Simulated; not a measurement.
# YGe2Rh2, PBE with spin-orbit coupling: a self-consistent calculation at fixed positions

Program: an electronic-structure code (development build), plane waves with its own PAW datasets. The cell is strained, with displaced atoms. It was generated, and needn't be a real material.

## Input

Lengths are in Å, energies in eV and positions fractional. Keys for the starting density, mixing and convergence are left out.

```yaml
crystal:
  lattice:
    - [0.028226, 4.270405, 0.027292]
    - [4.105059, 0.028226, -0.000908]
    - [2.067773, 2.115368, -5.275545]
  atoms:
    - { symbol: "Y", position: [0.952406, 0.044601, 0.965964] }
    - { symbol: Ge, position: [0.389089, 0.340968, 0.241898] }
    - { symbol: Ge, position: [0.622662, 0.650836, 0.778577] }
    - { symbol: Rh, position: [0.692205, 0.291445, 0.47057], spin: 1, spin_axis: [0.34188, 0.34975, -0.87224] }
    - { symbol: Rh, position: [0.290942, 0.712515, 0.533642], spin: 1, spin_axis: [0.34188, 0.34975, -0.87224] }
kpoints:
  mp_grid: { grid: [5, 5, 4], shift: [0.0, 0.0, 0.0] }
magnetization:
  noncollinear: true
  spin_orbit: true
scf:
  occupations: { method: fermi_dirac }
hamiltonian:
  pseudopotentials: { kind: paw_fr }
  xc: pbe
basis:
  ecutwfc: 420
```

## Result

- Free energy: -25251.2651 eV per cell, -5050.2530 eV per atom (its zero depends on the PAW datasets)
- Energy extrapolated to zero smearing: -25251.2054 eV per cell
- Valence electrons: 73
- k-points at the start of the run: 100
- Spin: spinor wavefunctions, with every site's spin moment under 0.01 μB

Electrons near each atom are the smooth valence density's integral over a sphere (radii in Å: Y 1.40, Ge 1.40, Rh 1.40). The spheres may overlap, only waves up to 11 Å⁻¹ are summed, and the values aren't ionic charges.

| Atom | Electrons |
|---|---|
| Y 1 | 8.81 |
| Ge 2 | 13.48 |
| Ge 3 | 13.33 |
| Rh 4 | 16.52 |
| Rh 5 | 16.47 |

Long-wave Fourier components of the smooth valence density, as its integral over the cell times exp(-iG·r), in electrons:

| h k l | d, Å | Re | Im |
|---|---|---|---|
| 0 0 1 | 5.288 | -17.6 | 1.97 |
| 1 0 0 | 3.977 | -17.8 | 2.25 |
| 1 0 1 | 3.942 | 2.01 | 5.56 |
| 0 1 1 | 3.827 | -11.5 | 0.26 |
| 0 1 0 | 3.826 | -12.1 | -2.08 |
| 1 1 1 | 2.979 | 3.01 | -0.81 |
| 1 -1 0 | 2.939 | 4.92 | 0.43 |
| 1 0 -1 | 2.736 | 17.4 | 0.85 |
| 1 0 2 | 2.702 | 0.86 | 1.02 |
| 0 1 2 | 2.675 | 13.8 | -0.12 |
| 0 1 -1 | 2.674 | 25.9 | -0.91 |
| 0 0 2 | 2.644 | 4.17 | 3.67 |
| 1 1 0 | 2.605 | 20.6 | 0.90 |
| 1 1 2 | 2.586 | 26.8 | 1.23 |

This state isn't known to be the ground state.
